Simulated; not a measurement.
# O4SmBrBi2, r2SCAN: a self-consistent calculation at fixed positions

Program: an electronic-structure code (development build), plane waves with its own PAW datasets. The cell is a known structure type with other elements put in, then strained and with its atoms displaced. It was generated, and needn't be a real material.

## Input

Lengths are in Å, energies in eV and positions fractional. Keys for the starting density, mixing and convergence are left out.

```yaml
crystal:
  lattice:
    - [4.010372, 0.058732, 0.088562]
    - [0.058732, 3.871306, 0.029716]
    - [0.203907, 0.068419, 9.123067]
  atoms:
    - { symbol: O, position: [0.458414, 0.00968, 0.845181] }
    - { symbol: O, position: [0.001968, 0.493382, 0.826132] }
    - { symbol: O, position: [0.516678, 0.978506, 0.171095] }
    - { symbol: O, position: [0.025298, 0.535771, 0.150258] }
    - { symbol: Sm, position: [0.061182, 0.940083, 0.990014] }
    - { symbol: Br, position: [0.981125, 0.01811, 0.50381] }
    - { symbol: Bi, position: [0.506162, 0.54365, 0.707717] }
    - { symbol: Bi, position: [0.417008, 0.523066, 0.281757] }
kpoints:
  mp_grid: { grid: [5, 5, 2], shift: [0.0, 0.0, 0.0] }
magnetization:
  spin_polarized: false
scf:
  occupations: { method: fermi_dirac, width: 0.0102 }
  lower_state_search: standard
hamiltonian:
  pseudopotentials: { kind: paw }
  xc: r2scan
basis:
  ecutwfc: 500
```

## Result

- Free energy: -38146.6682 eV per cell, -4768.3335 eV per atom (its zero depends on the PAW datasets)
- Energy extrapolated to zero smearing: -38146.6602 eV per cell
- Valence electrons: 77
- k-points at the start of the run: 26
- Spin: not polarised

Electrons near each atom are the smooth valence density's integral over a sphere (radii in Å: O 0.95, Sm 1.40, Br 1.40, Bi 1.40). The spheres may overlap, only waves up to 11 Å⁻¹ are summed, and the values aren't ionic charges.

| Atom | Electrons |
|---|---|
| O 1 | 5.75 |
| O 2 | 5.69 |
| O 3 | 5.71 |
| O 4 | 5.77 |
| Sm 5 | 13.89 |
| Br 6 | 6.13 |
| Bi 7 | 12.63 |
| Bi 8 | 12.88 |

Long-wave Fourier components of the smooth valence density, as its integral over the cell times exp(-iG·r), in electrons:

| h k l | d, Å | Re | Im |
|---|---|---|---|
| 0 0 1 | 9.116 | 14.2 | 0.98 |
| 0 0 2 | 4.558 | -12.6 | -0.25 |
| 1 0 0 | 4.006 | -4.01 | -9.81 |
| 0 1 0 | 3.870 | -4.82 | 8.75 |
| 1 0 1 | 3.729 | 6.25 | -3.96 |
| 1 0 -1 | 3.609 | 13.5 | -4.95 |
| 0 1 1 | 3.580 | 10.5 | 4.25 |
| 0 1 -1 | 3.544 | 9.22 | 3.59 |
| 1 0 2 | 3.077 | 27.5 | 2.19 |
| 0 0 3 | 3.038 | -2.10 | 2.22 |
| 0 1 2 | 2.971 | 26.2 | 2.15 |
| 1 0 -2 | 2.945 | 20.5 | -0.44 |
| 0 1 -2 | 2.929 | 21.6 | -2.98 |
| 1 1 0 | 2.825 | 7.45 | 0.92 |

This state isn't known to be the ground state.
